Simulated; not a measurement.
# Sb2Cl6Tl6, r2SCAN: a self-consistent calculation at fixed positions

Program: an electronic-structure code (development build), plane waves with its own PAW datasets. The cell is a known structure type with other elements put in, then strained and with its atoms displaced. It was generated, and needn't be a real material.

## Input

Lengths are in Å, energies in eV and positions fractional. Keys for the starting density, mixing and convergence are left out.

```yaml
crystal:
  lattice:
    - [6.212561, 3.573719, 3.372531]
    - [-6.023541, 3.434787, 3.165803]
    - [-0.025809, -6.95727, 3.212964]
  atoms:
    - { symbol: Sb, position: [0.999716, 0.000236, 0.000663] }
    - { symbol: Sb, position: [0.502378, 0.493245, 0.500358] }
    - { symbol: Cl, position: [0.460618, 0.276652, 0.918492] }
    - { symbol: Cl, position: [0.90921, 0.461481, 0.271929] }
    - { symbol: Cl, position: [0.269326, 0.914523, 0.467019] }
    - { symbol: Cl, position: [0.419663, 0.772276, 0.966845] }
    - { symbol: Cl, position: [0.78035, 0.969323, 0.42218] }
    - { symbol: Cl, position: [0.964447, 0.421551, 0.766365] }
    - { symbol: Tl, position: [0.584126, 0.239136, 0.263615] }
    - { symbol: Tl, position: [0.256765, 0.584045, 0.228776] }
    - { symbol: Tl, position: [0.231454, 0.263667, 0.58137] }
    - { symbol: Tl, position: [0.762085, 0.739804, 0.077878] }
    - { symbol: Tl, position: [0.733701, 0.089023, 0.769562] }
    - { symbol: Tl, position: [0.077428, 0.746972, 0.731067] }
kpoints:
  mp_grid: { grid: [3, 3, 3], shift: [0.5, 0.0, 0.0] }
magnetization:
  spin_polarized: false
scf:
  occupations: { method: fermi_dirac, width: 0.0434 }
  lower_state_search: "off"
hamiltonian:
  pseudopotentials: { kind: paw }
  xc: r2scan
basis:
  ecutwfc: 500
```

## Result

- Free energy: -88256.1003 eV per cell, -6304.0072 eV per atom (its zero depends on the PAW datasets)
- Energy extrapolated to zero smearing: -88256.0514 eV per cell
- Valence electrons: 150
- k-points at the start of the run: 14
- Spin: not polarised

Electrons near each atom are the smooth valence density's integral over a sphere (radii in Å: Sb 1.40, Cl 1.28, Tl 1.40). The spheres may overlap, only waves up to 11 Å⁻¹ are summed, and the values aren't ionic charges.

| Atom | Electrons |
|---|---|
| Sb 1 | 13.15 |
| Sb 2 | 13.15 |
| Cl 3 | 6.20 |
| Cl 4 | 6.19 |
| Cl 5 | 6.20 |
| Cl 6 | 6.19 |
| Cl 7 | 6.19 |
| Cl 8 | 6.23 |
| Tl 9 | 11.25 |
| Tl 10 | 11.23 |
| Tl 11 | 11.25 |
| Tl 12 | 11.24 |
| Tl 13 | 11.25 |
| Tl 14 | 11.25 |

Long-wave Fourier components of the smooth valence density, as its integral over the cell times exp(-iG·r), in electrons:

| h k l | d, Å | Re | Im |
|---|---|---|---|
| 1 0 0 | 7.320 | 1.02 | 0.74 |
| 0 0 1 | 7.095 | 0.40 | 0.34 |
| 0 1 0 | 7.047 | -1.53 | -0.88 |
| 1 0 -1 | 6.117 | 10.2 | 0.15 |
| 1 -1 0 | 6.114 | 10.0 | -0.56 |
| 0 1 -1 | 5.999 | 11.5 | 2.04 |
| 1 -1 1 | 4.652 | -0.13 | 1.11 |
| 1 1 -1 | 4.628 | 0.46 | 2.15 |
| 1 -1 -1 | 4.611 | 0.56 | 2.19 |
| 1 0 1 | 4.457 | 16.4 | 25.8 |
| 1 1 0 | 4.434 | 17.7 | 26.9 |
| 0 1 1 | 4.376 | 17.7 | 25.4 |
| 2 -1 0 | 3.761 | -6.46 | 1.84 |
| 2 0 -1 | 3.755 | 5.81 | -0.84 |

This state isn't known to be the ground state.
